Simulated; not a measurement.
# ZnPtC6N6, a composed functional: a self-consistent calculation at fixed positions

Program: an electronic-structure code (development build), plane waves with its own PAW datasets. The cell is strained, with displaced atoms. It was generated, and needn't be a real material.

## Input

Lengths are in Å, energies in eV and positions fractional. Keys for the starting density, mixing and convergence are left out.

```yaml
crystal:
  lattice:
    - [0.0836131, 5.45496768, 5.3349553]
    - [5.25801272, 0.05655551, 5.36201289]
    - [5.21884702, 5.44285958, 0.0957212]
  atoms:
    - { symbol: Zn, position: [0.50099358, 0.49885023, 0.50187933] }
    - { symbol: Pt, position: [0.99919686, 0.00363393, 0.99969503] }
    - { symbol: C, position: [0.19060637, 0.19393557, 0.80738764] }
    - { symbol: C, position: [0.8081829, 0.80570199, 0.19287953] }
    - { symbol: C, position: [0.80525676, 0.19514626, 0.19223722] }
    - { symbol: C, position: [0.19569156, 0.80384357, 0.80832602] }
    - { symbol: C, position: [0.19349964, 0.80575343, 0.19475491] }
    - { symbol: C, position: [0.80674731, 0.19211285, 0.8062451] }
    - { symbol: "N", position: [0.29598785, 0.29555904, 0.7046426] }
    - { symbol: "N", position: [0.70575149, 0.70253561, 0.29486305] }
    - { symbol: "N", position: [0.69968526, 0.2947179, 0.30065305] }
    - { symbol: "N", position: [0.29642246, 0.70207365, 0.70433603] }
    - { symbol: "N", position: [0.29641697, 0.70304627, 0.29517099] }
    - { symbol: "N", position: [0.70555158, 0.29890104, 0.70054708] }
kpoints:
  mp_grid: { grid: [3, 3, 3], shift: [0.0, 0.0, 0.5] }
magnetization:
  spin_polarized: false
scf:
  occupations: { method: fermi_dirac }
  lower_state_search: "off"
hamiltonian:
  pseudopotentials: { kind: paw }
  xc: { exchange: r2scan, correlation: pbesol }
basis:
  ecutwfc: 500
```

## Result

- Free energy: -19706.0048 eV per cell, -1407.5718 eV per atom (its zero depends on the PAW datasets)
- Energy extrapolated to zero smearing: -19706.0048 eV per cell
- Valence electrons: 84
- k-points at the start of the run: 14
- Spin: not polarised

Electrons near each atom are the smooth valence density's integral over a sphere (radii in Å: Zn 1.40, Pt 1.40, C 1.06, N 1.02). The spheres may overlap, only waves up to 11 Å⁻¹ are summed, and the values aren't ionic charges.

| Atom | Electrons |
|---|---|
| Zn 1 | 11.29 |
| Pt 2 | 17.60 |
| C 3 | 4.93 |
| C 4 | 4.94 |
| C 5 | 5.03 |
| C 6 | 5.05 |
| C 7 | 4.85 |
| C 8 | 4.78 |
| N 9 | 5.51 |
| N 10 | 5.53 |
| N 11 | 5.57 |
| N 12 | 5.60 |
| N 13 | 5.48 |
| N 14 | 5.44 |

Long-wave Fourier components of the smooth valence density, as its integral over the cell times exp(-iG·r), in electrons:

| h k l | d, Å | Re | Im |
|---|---|---|---|
| 1 1 1 | 6.215 | 4.27 | -0.15 |
| 0 1 0 | 6.130 | 3.90 | -0.43 |
| 1 0 0 | 6.083 | 4.12 | 0.14 |
| 0 0 1 | 6.066 | 4.05 | 0.14 |
| 1 0 1 | 5.420 | 44.0 | -0.19 |
| 1 1 0 | 5.299 | 43.7 | -0.15 |
| 0 1 1 | 5.195 | 43.5 | -0.16 |
| 2 1 1 | 3.813 | 14.0 | -0.15 |
| 1 1 2 | 3.766 | 14.0 | -0.36 |
| 0 1 -1 | 3.765 | 14.0 | 0.14 |
| 1 2 1 | 3.754 | 13.8 | -0.70 |
| 1 -1 0 | 3.736 | 13.9 | 0.20 |
| 1 0 -1 | 3.667 | 13.8 | -0.20 |
| 2 1 2 | 3.275 | 3.55 | 0.22 |

This state isn't known to be the ground state.
